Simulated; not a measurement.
# Re2Al2Mn2Au2Sb2, PBE: a self-consistent calculation at fixed positions

Program: an electronic-structure code (development build), plane waves with its own PAW datasets. The cell is a stack of two films. It was generated, and needn't be a real material.

## Input

Lengths are in Å, energies in eV and positions fractional. Keys for the starting density, mixing and convergence are left out.

```yaml
crystal:
  lattice:
    - [3.92918, -0.051783, -0.004856]
    - [-2.009436, 3.341131, 0.093557]
    - [-0.017317, 0.375243, 13.467916]
  atoms:
    - { symbol: Re, position: [0.460665, 0.60414, 0.030674] }
    - { symbol: Re, position: [0.113552, 0.937753, 0.18633] }
    - { symbol: Al, position: [0.782152, 0.277943, 0.106036] }
    - { symbol: Al, position: [0.442857, 0.602981, 0.258851] }
    - { symbol: Mn, position: [0.989867, 0.342884, 0.561641] }
    - { symbol: Mn, position: [0.320733, 0.013276, 0.891956] }
    - { symbol: Au, position: [0.652814, 0.654779, 0.480171] }
    - { symbol: Au, position: [0.009173, 0.34726, 0.809724] }
    - { symbol: Sb, position: [0.351379, 0.023899, 0.396328] }
    - { symbol: Sb, position: [0.675327, 0.688963, 0.727867] }
kpoints:
  mp_grid: { grid: [5, 5, 2], shift: [0.5, 0.0, 0.5] }
magnetization:
  spin_polarized: false
scf:
  occupations: { method: fermi_dirac }
  lower_state_search: "off"
hamiltonian:
  pseudopotentials: { kind: paw }
  xc: pbe
basis:
  ecutwfc: 420
```

## Result

- Free energy: -69866.0591 eV per cell, -6986.6059 eV per atom (its zero depends on the PAW datasets)
- Energy extrapolated to zero smearing: -69865.7764 eV per cell
- Valence electrons: 134
- k-points at the start of the run: 25
- Spin: not polarised

Electrons near each atom are the smooth valence density's integral over a sphere (radii in Å: Re 1.40, Al 1.40, Mn 1.40, Au 1.40, Sb 1.40). The spheres may overlap, only waves up to 11 Å⁻¹ are summed, and the values aren't ionic charges.

| Atom | Electrons |
|---|---|
| Re 1 | 13.55 |
| Re 2 | 13.99 |
| Al 3 | 3.04 |
| Al 4 | 2.69 |
| Mn 5 | 14.44 |
| Mn 6 | 14.54 |
| Au 7 | 18.42 |
| Au 8 | 18.40 |
| Sb 9 | 13.51 |
| Sb 10 | 13.38 |

Long-wave Fourier components of the smooth valence density, as its integral over the cell times exp(-iG·r), in electrons:

| h k l | d, Å | Re | Im |
|---|---|---|---|
| 0 0 1 | 13.453 | -5.33 | 14.6 |
| 0 0 2 | 6.726 | 9.00 | 12.4 |
| 0 0 3 | 4.484 | -30.9 | -12.3 |
| 1 -1 0 | 3.418 | 10.2 | 1.45 |
| 0 0 4 | 3.363 | 8.61 | -0.77 |
| 1 0 0 | 3.340 | -0.81 | -6.44 |
| 1 -1 -1 | 3.337 | 15.2 | 3.43 |
| 0 1 0 | 3.311 | -3.08 | 6.09 |
| 1 -1 1 | 3.290 | -21.4 | -7.32 |
| 1 0 1 | 3.262 | -13.4 | -8.94 |
| 0 1 1 | 3.257 | 17.1 | -16.4 |
| 1 0 -1 | 3.221 | 7.91 | -26.3 |
| 0 1 -1 | 3.174 | -1.69 | 15.5 |
| 1 -1 -2 | 3.085 | -10.8 | 15.9 |

This state isn't known to be the ground state.
